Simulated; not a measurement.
# Tl3Er3Pd3Br2O2Ta2, a composed functional: a self-consistent calculation at fixed positions

Program: an electronic-structure code (development build), plane waves with its own PAW datasets. The cell is a stack of two films. It was generated, and needn't be a real material.

## Input

Lengths are in Å, energies in eV and positions fractional. Keys for the starting density, mixing and convergence are left out.

```yaml
crystal:
  lattice:
    - [3.805728, -0.033411, -0.002741]
    - [-0.06832, 7.772279, 0.028111]
    - [-0.008072, 0.040479, 11.293342]
  atoms:
    - { symbol: Tl, position: [0.349272, 0.773168, 0.549744] }
    - { symbol: Tl, position: [0.392298, 0.389703, 0.392878] }
    - { symbol: Tl, position: [0.377425, 0.890914, 0.080357] }
    - { symbol: Er, position: [0.826931, 0.066182, 0.538364] }
    - { symbol: Er, position: [0.8732, 0.199837, 0.176736] }
    - { symbol: Er, position: [0.866192, 0.731845, 0.298128] }
    - { symbol: Pd, position: [0.354223, 0.02126, 0.35163] }
    - { symbol: Pd, position: [0.343659, 0.519317, 0.132444] }
    - { symbol: Pd, position: [0.903549, 0.505787, 0.547983] }
    - { symbol: Br, position: [0.67218, 0.737676, 0.915712] }
    - { symbol: Br, position: [0.113541, 0.410582, 0.762707] }
    - { symbol: O, position: [0.617366, 0.078176, 0.737212] }
    - { symbol: O, position: [0.118504, 0.060087, 0.907411] }
    - { symbol: Ta, position: [0.654648, 0.207968, 0.915935] }
    - { symbol: Ta, position: [0.148794, 0.923533, 0.754318] }
kpoints:
  mp_grid: { grid: [5, 3, 2], shift: [0.5, 0.0, 0.0] }
magnetization:
  spin_polarized: false
scf:
  occupations: { method: fermi_dirac }
  lower_state_search: standard
hamiltonian:
  pseudopotentials: { kind: paw }
  xc: { exchange: r2scan, correlation: pbe }
basis:
  ecutwfc: 500
```

## Result

- Free energy: -118218.6779 eV per cell, -7881.2452 eV per atom (its zero depends on the PAW datasets)
- Energy extrapolated to zero smearing: -118218.0240 eV per cell
- Valence electrons: 211
- k-points at the start of the run: 16
- Spin: not polarised

Electrons near each atom are the smooth valence density's integral over a sphere (radii in Å: Tl 1.40, Er 1.40, Pd 1.40, Br 1.40, O 0.95, Ta 1.40). The spheres may overlap, only waves up to 11 Å⁻¹ are summed, and the values aren't ionic charges.

| Atom | Electrons |
|---|---|
| Tl 1 | 11.54 |
| Tl 2 | 11.36 |
| Tl 3 | 11.40 |
| Er 4 | 20.07 |
| Er 5 | 19.93 |
| Er 6 | 19.90 |
| Pd 7 | 17.39 |
| Pd 8 | 17.13 |
| Pd 9 | 17.29 |
| Br 10 | 6.20 |
| Br 11 | 6.11 |
| O 12 | 5.69 |
| O 13 | 5.75 |
| Ta 14 | 10.79 |
| Ta 15 | 11.06 |

Long-wave Fourier components of the smooth valence density, as its integral over the cell times exp(-iG·r), in electrons:

| h k l | d, Å | Re | Im |
|---|---|---|---|
| 0 0 1 | 11.293 | -21.8 | -28.3 |
| 0 1 0 | 7.771 | 25.3 | -3.25 |
| 0 1 1 | 6.423 | 2.52 | 1.64 |
| 0 1 -1 | 6.380 | -3.64 | -19.5 |
| 0 0 2 | 5.647 | 2.14 | -8.42 |
| 0 1 2 | 4.584 | -5.60 | 12.5 |
| 0 1 -2 | 4.553 | -3.61 | -17.2 |
| 0 2 0 | 3.886 | 19.0 | -16.3 |
| 1 0 0 | 3.805 | 9.09 | 7.03 |
| 0 0 3 | 3.764 | -24.1 | 12.7 |
| 0 2 1 | 3.682 | -29.4 | 16.5 |
| 0 2 -1 | 3.666 | -14.3 | -13.2 |
| 1 0 -1 | 3.607 | -11.2 | -15.0 |
| 1 0 1 | 3.605 | -15.3 | -5.39 |

This state isn't known to be the ground state.
